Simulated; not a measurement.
# Hg2Tm2Cs2S6, PBE: a self-consistent calculation at fixed positions

Program: an electronic-structure code (development build), plane waves with its own PAW datasets. The cell is a known structure type with other elements put in, then strained and with its atoms displaced. It was generated, and needn't be a real material.

## Input

Lengths are in Å, energies in eV and positions fractional. Keys for the starting density, mixing and convergence are left out.

```yaml
crystal:
  lattice:
    - [4.398394, -0.067204, 0.071059]
    - [2.321104, -7.534703, 0.181693]
    - [-0.18416, 0.208823, -10.715933]
  atoms:
    - { symbol: Hg, position: [0.499992, 0.101609, 0.765928] }
    - { symbol: Hg, position: [0.513, 0.901188, 0.250834] }
    - { symbol: Tm, position: [0.975012, 0.015103, 0.009889] }
    - { symbol: Tm, position: [0.969862, 0.039765, 0.475897] }
    - { symbol: Cs, position: [0.701613, 0.490611, 0.765956] }
    - { symbol: Cs, position: [0.252343, 0.514612, 0.245069] }
    - { symbol: S, position: [0.335438, 0.280672, 0.929841] }
    - { symbol: S, position: [0.660196, 0.784725, 0.437533] }
    - { symbol: S, position: [0.631749, 0.765082, 0.030133] }
    - { symbol: S, position: [0.35432, 0.23698, 0.60101] }
    - { symbol: S, position: [0.096515, 0.861369, 0.732707] }
    - { symbol: S, position: [0.922489, 0.121992, 0.257114] }
kpoints:
  mp_grid: { grid: [4, 3, 2], shift: [0.0, 0.0, 0.0] }
magnetization:
  spin_polarized: false
scf:
  occupations: { method: fermi_dirac }
  lower_state_search: "off"
hamiltonian:
  pseudopotentials: { kind: paw }
  xc: pbe
basis:
  ecutwfc: 420
```

## Result

- Free energy: -70213.5441 eV per cell, -5851.1287 eV per atom (its zero depends on the PAW datasets)
- Energy extrapolated to zero smearing: -70213.0693 eV per cell
- Valence electrons: 140
- k-points at the start of the run: 14
- Spin: not polarised

Electrons near each atom are the smooth valence density's integral over a sphere (radii in Å: Hg 1.40, Tm 1.40, Cs 1.40, S 1.32). The spheres may overlap, only waves up to 11 Å⁻¹ are summed, and the values aren't ionic charges.

| Atom | Electrons |
|---|---|
| Hg 1 | 19.08 |
| Hg 2 | 18.78 |
| Tm 3 | 20.71 |
| Tm 4 | 20.83 |
| Cs 5 | 6.71 |
| Cs 6 | 6.69 |
| S 7 | 5.46 |
| S 8 | 5.43 |
| S 9 | 5.23 |
| S 10 | 5.66 |
| S 11 | 5.13 |
| S 12 | 5.42 |

Long-wave Fourier components of the smooth valence density, as its integral over the cell times exp(-iG·r), in electrons:

| h k l | d, Å | Re | Im |
|---|---|---|---|
| 0 0 1 | 10.706 | 3.11 | -2.22 |
| 0 1 0 | 7.494 | 65.0 | -6.82 |
| 0 1 -1 | 6.253 | -22.6 | 7.29 |
| 0 1 1 | 6.032 | 20.2 | -3.99 |
| 0 0 2 | 5.353 | -4.21 | 7.95 |
| 0 1 -2 | 4.437 | 14.0 | -7.91 |
| 0 1 2 | 4.279 | 17.2 | 0.66 |
| 1 1 0 | 4.253 | 7.61 | 2.64 |
| 1 0 0 | 4.183 | 1.28 | 6.68 |
| 1 1 -1 | 4.011 | 12.1 | 5.26 |
| 1 0 -1 | 3.923 | -4.23 | 5.40 |
| 1 1 1 | 3.896 | -14.0 | -0.62 |
| 1 0 1 | 3.870 | -0.43 | -6.94 |
| 0 2 0 | 3.747 | 35.8 | -9.23 |

This state isn't known to be the ground state.
